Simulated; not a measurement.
# CsMnCl3, a composed functional: a self-consistent calculation at fixed positions

Program: an electronic-structure code (development build), plane waves with its own PAW datasets. The cell is a known structure type with other elements put in, at an estimated volume. It was generated, and needn't be a real material.

## Input

Lengths are in Å, energies in eV and positions fractional. Keys for the starting density, mixing and convergence are left out.

```yaml
crystal:
  lattice:
    - [5.00605307, 0.0, 0.0]
    - [0.0, 5.00605307, 0.0]
    - [0.0, 0.0, 5.00605307]
  atoms:
    - { symbol: Cs, position: [0.0, 0.0, 0.0] }
    - { symbol: Mn, position: [0.5, 0.5, 0.5], spin: 4.5 }
    - { symbol: Cl, position: [0.0, 0.5, 0.5] }
    - { symbol: Cl, position: [0.5, 0.0, 0.5] }
    - { symbol: Cl, position: [0.5, 0.5, 0.0] }
kpoints:
  mp_grid: { grid: [2, 2, 2], shift: [0, 0, 0] }
magnetization:
  spin_polarized: true
scf:
  occupations: { method: fermi_dirac, width: 0.0586 }
hamiltonian:
  pseudopotentials: { kind: paw }
  xc: { preset: r2scan0, exx: 0.075 }
basis:
  ecutwfc: 500
```

## Result

The hybrid ran on the mesh above. Its free energy and density were then corrected to a 4×4×4 mesh, by adding the change that an r2SCAN run showed between the two meshes.

- Free energy: -12849.8266 eV per cell, -2569.9653 eV per atom (its zero depends on the PAW datasets)
- Valence electrons: 45
- k-points at the start of the run: 4
- Spin: collinear
- Total spin moment of the cell: about 5.0 μB

Electrons near each atom are the smooth valence density's integral over a sphere (radii in Å: Cs 1.40, Mn 1.40, Cl 1.28). The spheres may overlap, only waves up to 11 Å⁻¹ are summed, and the values aren't ionic charges. The spin moments are the program's own, from other spheres that don't overlap.

| Atom | Electrons | Spin moment, μB |
|---|---|---|
| Cs 1 | 6.70 | 0.00 |
| Mn 2 | 13.88 | 4.49 |
| Cl 3 | 6.30 | 0.06 |
| Cl 4 | 6.30 | 0.06 |
| Cl 5 | 6.30 | 0.06 |

Long-wave Fourier components of the smooth valence density, as the integral over the cell of the density times exp(-iG·r), in electrons:

| h k l | d, Å | Re | Im |
|---|---|---|---|
| 0 0 1 | 5.006 | -12.4 | 0.00 |
| 0 1 0 | 5.006 | -12.4 | 0.00 |
| 1 0 0 | 5.006 | -12.4 | 0.00 |
| 0 1 1 | 3.540 | 10.8 | 0.00 |
| 0 1 -1 | 3.540 | 10.8 | 0.00 |
| 1 0 1 | 3.540 | 10.8 | 0.00 |
| 1 0 -1 | 3.540 | 10.8 | 0.00 |
| 1 1 0 | 3.540 | 10.8 | 0.00 |
| 1 -1 0 | 3.540 | 10.8 | 0.00 |
| 1 1 1 | 2.890 | 2.73 | 0.00 |
| 1 1 -1 | 2.890 | 2.73 | 0.00 |
| 1 -1 1 | 2.890 | 2.73 | 0.00 |
| 1 -1 -1 | 2.890 | 2.73 | 0.00 |
| 0 0 2 | 2.503 | 18.8 | 0.00 |

This state isn't known to be the ground state. The atoms' spin moments are those before the correction to the finer mesh.
